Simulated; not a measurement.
# Cd2Mg3Cs2H4, r2SCAN: a self-consistent calculation at fixed positions

Program: an electronic-structure code (development build), plane waves with its own PAW datasets. The cell is a stack of two films. It was generated, and needn't be a real material.

## Input

Lengths are in Å, energies in eV and positions fractional. Keys for the starting density, mixing and convergence are left out.

```yaml
crystal:
  lattice:
    - [4.98243, 0.124509, 0.085713]
    - [0.120979, 4.673738, -0.018379]
    - [0.195785, -0.043207, 10.598057]
  atoms:
    - { symbol: Cd, position: [0.900483, 0.985865, 0.077256] }
    - { symbol: Cd, position: [0.603079, 0.498843, 0.095915] }
    - { symbol: Mg, position: [0.439702, 0.997495, 0.269213] }
    - { symbol: Mg, position: [0.06755, 0.489211, 0.248057] }
    - { symbol: Cs, position: [0.811599, 0.774567, 0.479467] }
    - { symbol: Cs, position: [0.30118, 0.301534, 0.720033] }
    - { symbol: H, position: [0.314884, 0.794754, 0.900318] }
    - { symbol: H, position: [0.828369, 0.25813, 0.893928] }
    - { symbol: Mg, position: [0.784847, 0.807069, 0.89228] }
    - { symbol: H, position: [0.815676, 0.80785, 0.731242] }
    - { symbol: H, position: [0.317363, 0.245827, 0.491496] }
kpoints:
  mp_grid: { grid: [4, 4, 2], shift: [0.0, 0.5, 0.0] }
magnetization:
  spin_polarized: false
scf:
  occupations: { method: fermi_dirac, width: 0.0507 }
  lower_state_search: "off"
hamiltonian:
  pseudopotentials: { kind: paw }
  xc: r2scan
basis:
  ecutwfc: 500
```

## Result

- Free energy: -33747.5377 eV per cell, -3067.9580 eV per atom (its zero depends on the PAW datasets)
- Energy extrapolated to zero smearing: -33747.5240 eV per cell
- Valence electrons: 92
- k-points at the start of the run: 16
- Spin: not polarised

Electrons near each atom are the smooth valence density's integral over a sphere (radii in Å: Cd 1.40, Mg 1.40, Cs 1.40, H 0.66). The spheres may overlap, only waves up to 11 Å⁻¹ are summed, and the values aren't ionic charges.

| Atom | Electrons |
|---|---|
| Cd 1 | 18.90 |
| Cd 2 | 18.82 |
| Mg 3 | 8.83 |
| Mg 4 | 8.88 |
| Cs 5 | 6.72 |
| Cs 6 | 6.71 |
| H 7 | 0.58 |
| H 8 | 0.60 |
| Mg 9 | 9.25 |
| H 10 | 0.68 |
| H 11 | 0.60 |

Long-wave Fourier components of the smooth valence density, as its integral over the cell times exp(-iG·r), in electrons:

| h k l | d, Å | Re | Im |
|---|---|---|---|
| 0 0 1 | 10.593 | 30.4 | -24.0 |
| 0 0 2 | 5.296 | 1.42 | -19.2 |
| 1 0 0 | 4.975 | 2.27 | 21.6 |
| 0 1 0 | 4.669 | 2.58 | 8.88 |
| 1 0 1 | 4.567 | 5.51 | 21.3 |
| 1 0 -1 | 4.442 | -1.07 | 19.1 |
| 0 1 -1 | 4.287 | 1.85 | 1.64 |
| 0 1 1 | 4.258 | 1.55 | 6.28 |
| 1 0 2 | 3.693 | 12.1 | 23.3 |
| 1 0 -2 | 3.563 | -2.35 | 19.3 |
| 0 0 3 | 3.531 | -5.53 | -12.0 |
| 0 1 -2 | 3.519 | 13.4 | 1.22 |
| 1 1 0 | 3.495 | -3.86 | 9.10 |
| 0 1 2 | 3.486 | -2.65 | 15.0 |

This state isn't known to be the ground state.
